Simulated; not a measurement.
# KRh2P2, r2SCAN: a self-consistent calculation at fixed positions

Program: an electronic-structure code (development build), plane waves with its own PAW datasets. The cell is strained, with displaced atoms. It was generated, and needn't be a real material.

## Input

Lengths are in Å, energies in eV and positions fractional. Keys for the starting density, mixing and convergence are left out.

```yaml
crystal:
  lattice:
    - [-0.061408, 3.862346, 0.065481]
    - [3.869934, -0.061408, -0.00777]
    - [1.917252, 1.791003, -6.277104]
  atoms:
    - { symbol: K, position: [0.993441, 0.989276, 0.977316] }
    - { symbol: Rh, position: [0.732599, 0.31063, 0.483759] }
    - { symbol: Rh, position: [0.235913, 0.688545, 0.501869] }
    - { symbol: P, position: [0.329012, 0.331054, 0.302986] }
    - { symbol: P, position: [0.633842, 0.637062, 0.690857] }
kpoints:
  mp_grid: { grid: [5, 5, 3], shift: [0.0, 0.5, 0.0] }
magnetization:
  spin_polarized: false
scf:
  occupations: { method: fermi_dirac }
  lower_state_search: "off"
hamiltonian:
  pseudopotentials: { kind: paw }
  xc: r2scan
basis:
  ecutwfc: 500
```

## Result

- Free energy: -15893.8736 eV per cell, -3178.7747 eV per atom (its zero depends on the PAW datasets)
- Energy extrapolated to zero smearing: -15893.8330 eV per cell
- Valence electrons: 53
- k-points at the start of the run: 38
- Spin: not polarised

Electrons near each atom are the smooth valence density's integral over a sphere (radii in Å: K 1.40, Rh 1.40, P 1.39). The spheres may overlap, only waves up to 11 Å⁻¹ are summed, and the values aren't ionic charges.

| Atom | Electrons |
|---|---|
| K 1 | 7.87 |
| Rh 2 | 17.01 |
| Rh 3 | 16.98 |
| P 4 | 5.24 |
| P 5 | 5.28 |

Long-wave Fourier components of the smooth valence density, as its integral over the cell times exp(-iG·r), in electrons:

| h k l | d, Å | Re | Im |
|---|---|---|---|
| 0 0 1 | 6.303 | -25.5 | -0.34 |
| 1 0 0 | 3.726 | 2.70 | -0.12 |
| 0 1 1 | 3.702 | 10.9 | 1.27 |
| 0 1 0 | 3.695 | -6.40 | 0.09 |
| 1 0 1 | 3.655 | 4.58 | 0.92 |
| 0 0 2 | 3.152 | 23.9 | 3.34 |
| 1 0 -1 | 2.892 | 6.97 | -0.24 |
| 0 1 2 | 2.851 | 1.95 | 1.55 |
| 0 1 -1 | 2.841 | 16.5 | -0.49 |
| 1 0 2 | 2.795 | 4.77 | 1.47 |
| 1 -1 0 | 2.776 | -10.7 | -1.86 |
| 1 1 1 | 2.690 | -11.2 | -0.92 |
| 1 -1 -1 | 2.567 | 20.9 | 0.19 |
| 1 -1 1 | 2.516 | 19.6 | 2.76 |

This state isn't known to be the ground state.
